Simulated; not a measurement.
# In2V2I8, r2SCAN: a self-consistent calculation at fixed positions

Program: an electronic-structure code (development build), plane waves with its own PAW datasets. The cell is a known structure type with other elements put in, at an estimated volume. It was generated, and needn't be a real material.

## Input

Lengths are in Å, energies in eV and positions fractional. Keys for the starting density, mixing and convergence are left out.

```yaml
crystal:
  lattice:
    - [6.82794519, 0.0, 0.0]
    - [0.0, 7.90703339, 0.0]
    - [-0.47065621, 0.0, 7.08608636]
  atoms:
    - { symbol: In, position: [0.5, 0.711, 0.25] }
    - { symbol: In, position: [0.5, 0.289, 0.75] }
    - { symbol: V, position: [0.0, 0.159, 0.25] }
    - { symbol: V, position: [0.0, 0.841, 0.75] }
    - { symbol: I, position: [0.214, 0.861, 0.492] }
    - { symbol: I, position: [0.786, 0.861, 0.008] }
    - { symbol: I, position: [0.786, 0.139, 0.508] }
    - { symbol: I, position: [0.214, 0.139, 0.992] }
    - { symbol: I, position: [0.242, 0.407, 0.399] }
    - { symbol: I, position: [0.758, 0.407, 0.101] }
    - { symbol: I, position: [0.758, 0.593, 0.601] }
    - { symbol: I, position: [0.242, 0.593, 0.899] }
kpoints:
  mp_grid: { grid: [3, 3, 3], shift: [0.5, 0.0, 0.0] }
magnetization:
  spin_polarized: false
scf:
  occupations: { method: fermi_dirac, width: 0.0443 }
  lower_state_search: "off"
hamiltonian:
  pseudopotentials: { kind: paw }
  xc: r2scan
basis:
  ecutwfc: 500
```

## Result

- Free energy: -77282.7676 eV per cell, -6440.2306 eV per atom (its zero depends on the PAW datasets)
- Energy extrapolated to zero smearing: -77282.7017 eV per cell
- Valence electrons: 188
- k-points at the start of the run: 10
- Spin: not polarised

Electrons near each atom are the smooth valence density's integral over a sphere (radii in Å: In 1.40, V 1.40, I 1.40). The spheres may overlap, only waves up to 11 Å⁻¹ are summed, and the values aren't ionic charges.

| Atom | Electrons |
|---|---|
| In 1 | 11.38 |
| In 2 | 11.38 |
| V 3 | 12.19 |
| V 4 | 12.19 |
| I 5 | 15.22 |
| I 6 | 15.22 |
| I 7 | 15.22 |
| I 8 | 15.22 |
| I 9 | 15.14 |
| I 10 | 15.14 |
| I 11 | 15.14 |
| I 12 | 15.14 |

Long-wave Fourier components of the smooth valence density, as its integral over the cell times exp(-iG·r), in electrons:

| h k l | d, Å | Re | Im |
|---|---|---|---|
| 0 1 0 | 7.907 | -4.83 | 0.00 |
| 1 0 0 | 6.813 | 17.2 | 0.00 |
| 0 1 1 | 5.277 | -14.3 | 0.00 |
| 0 1 -1 | 5.277 | 14.3 | 0.00 |
| 1 1 0 | 5.161 | 22.4 | 0.00 |
| 1 -1 0 | 5.161 | 22.4 | 0.00 |
| 1 1 -1 | 4.275 | 20.5 | 0.00 |
| 1 -1 -1 | 4.275 | -20.5 | 0.00 |
| 1 1 1 | 4.076 | -50.1 | 0.00 |
| 1 -1 1 | 4.076 | 50.1 | 0.00 |
| 0 2 0 | 3.954 | -13.7 | 0.00 |
| 0 0 2 | 3.543 | 23.9 | 0.00 |
| 0 2 1 | 3.453 | 2.46 | 0.00 |
| 0 2 -1 | 3.453 | -2.46 | 0.00 |

This state isn't known to be the ground state.
